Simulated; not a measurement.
# Ir2Pt4, a composed functional: a self-consistent calculation at fixed positions

Program: an electronic-structure code (development build), plane waves with its own PAW datasets. The cell is a known structure type with other elements put in, at an estimated volume. It was generated, and needn't be a real material.

## Input

Lengths are in Å, energies in eV and positions fractional. Keys for the starting density, mixing and convergence are left out.

```yaml
crystal:
  lattice:
    - [5.17093806, 0.0, 0.0]
    - [0.0, 5.17093806, 0.0]
    - [0.0, 0.0, 3.62543023]
  atoms:
    - { symbol: Ir, position: [0.0, 0.0, 0.0] }
    - { symbol: Ir, position: [0.5, 0.5, 0.5] }
    - { symbol: Pt, position: [0.3077, 0.3077, 0.0] }
    - { symbol: Pt, position: [0.1923, 0.8077, 0.5] }
    - { symbol: Pt, position: [0.6923, 0.6923, 0.0] }
    - { symbol: Pt, position: [0.8077, 0.1923, 0.5] }
kpoints:
  mp_grid: { grid: [4, 4, 5], shift: [0.5, 0.5, 0.5] }
magnetization:
  spin_polarized: false
scf:
  occupations: { method: fermi_dirac }
  lower_state_search: "off"
hamiltonian:
  pseudopotentials: { kind: paw }
  xc:
    exchange: { pbe: { weight: 1.0, kappa: 0.487, mu: 0.1097 } }
    correlation: lyp
basis:
  ecutwfc: 420
```

## Result

- Free energy: -72778.7304 eV per cell, -12129.7884 eV per atom (its zero depends on the PAW datasets)
- Energy extrapolated to zero smearing: -72778.6203 eV per cell
- Valence electrons: 106
- k-points at the start of the run: 9
- Spin: not polarised

Electrons near each atom are the smooth valence density's integral over a sphere (radii in Å: Ir 1.40, Pt 1.40). The spheres may overlap, only waves up to 11 Å⁻¹ are summed, and the values aren't ionic charges.

| Atom | Electrons |
|---|---|
| Ir 1 | 17.46 |
| Ir 2 | 17.46 |
| Pt 3 | 17.67 |
| Pt 4 | 17.67 |
| Pt 5 | 17.67 |
| Pt 6 | 17.67 |

Long-wave Fourier components of the smooth valence density, as its integral over the cell times exp(-iG·r), in electrons:

| h k l | d, Å | Re | Im |
|---|---|---|---|
| 1 1 0 | 3.656 | 29.5 | 0.00 |
| 1 -1 0 | 3.656 | 29.5 | 0.00 |
| 0 1 1 | 2.969 | 4.36 | 0.00 |
| 0 1 -1 | 2.969 | 4.36 | 0.00 |
| 1 0 1 | 2.969 | 4.36 | 0.00 |
| 1 0 -1 | 2.969 | 4.36 | 0.00 |
| 0 2 0 | 2.586 | -10.8 | 0.00 |
| 2 0 0 | 2.586 | -10.8 | 0.00 |
| 1 1 1 | 2.574 | -32.3 | 0.00 |
| 1 1 -1 | 2.574 | -32.3 | 0.00 |
| 1 -1 1 | 2.574 | 32.3 | 0.00 |
| 1 -1 -1 | 2.574 | 32.3 | 0.00 |
| 1 2 0 | 2.312 | 20.0 | 0.00 |
| 1 -2 0 | 2.312 | -20.0 | 0.00 |

This state isn't known to be the ground state.
